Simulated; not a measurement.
# Tl3Ce, r2SCANh: a self-consistent calculation at fixed positions

Program: an electronic-structure code (development build), plane waves with its own PAW datasets. The cell is a known structure type with other elements put in, at an estimated volume. It was generated, and needn't be a real material.

## Input

Lengths are in Å, energies in eV and positions fractional. Keys for the starting density, mixing and convergence are left out.

```yaml
crystal:
  lattice:
    - [4.732336, 0.0, 0.0]
    - [0.0, 4.732336, 0.0]
    - [0.0, 0.0, 4.732336]
  atoms:
    - { symbol: Tl, position: [0.0, 0.5, 0.5] }
    - { symbol: Tl, position: [0.5, 0.0, 0.5] }
    - { symbol: Tl, position: [0.5, 0.5, 0.0] }
    - { symbol: Ce, position: [0.0, 0.0, 0.0], spin: 1.0 }
kpoints:
  mp_grid: { grid: [2, 2, 2], shift: [0, 0, 0] }
magnetization:
  spin_polarized: true
scf:
  occupations: { method: cold, width: 0.178 }
hamiltonian:
  pseudopotentials: { kind: paw }
  xc: r2scanh
basis:
  ecutwfc: 500
```

## Result

The hybrid ran on the mesh above. Its free energy and density were then corrected to a 4×4×4 mesh, by adding the change that an r2SCAN run showed between the two meshes.

- Free energy: -40963.4104 eV per cell, -10240.8526 eV per atom (its zero depends on the PAW datasets)
- Valence electrons: 51
- Spin: collinear
- Total spin moment of the cell: about 1.4 μB

Electrons near each atom are the smooth valence density's integral over a sphere (radii in Å: Tl 1.40, Ce 1.40). The spheres may overlap, only waves up to 11 Å⁻¹ are summed, and the values aren't ionic charges. The spin moments are the program's own, from other spheres that don't overlap.

| Atom | Electrons | Spin moment, μB |
|---|---|---|
| Tl 1 | 11.36 | 0.08 |
| Tl 2 | 11.37 | 0.00 |
| Tl 3 | 11.37 | -0.01 |
| Ce 4 | 9.33 | 1.08 |

Long-wave Fourier components of the smooth valence density, as its integral over the cell times exp(-iG·r), in electrons:

| h k l | d, Å | Re | Im |
|---|---|---|---|
| 0 0 1 | 4.732 | -1.99 | 0.00 |
| 0 1 0 | 4.732 | -1.96 | 0.00 |
| 1 0 0 | 4.732 | -2.03 | 0.00 |
| 0 1 1 | 3.346 | -2.44 | 0.00 |
| 0 1 -1 | 3.346 | -2.44 | 0.00 |
| 1 0 1 | 3.346 | -2.43 | 0.00 |
| 1 0 -1 | 3.346 | -2.43 | 0.00 |
| 1 1 0 | 3.346 | -2.43 | 0.00 |
| 1 -1 0 | 3.346 | -2.43 | 0.00 |
| 1 1 1 | 2.732 | 22.4 | 0.00 |
| 1 1 -1 | 2.732 | 22.4 | 0.00 |
| 1 -1 1 | 2.732 | 22.4 | 0.00 |
| 1 -1 -1 | 2.732 | 22.4 | 0.00 |
| 0 0 2 | 2.366 | 17.9 | 0.00 |

This state isn't known to be the ground state. A hybrid can settle in a wrong state on a partly filled d or f shell, so these values are doubtful.
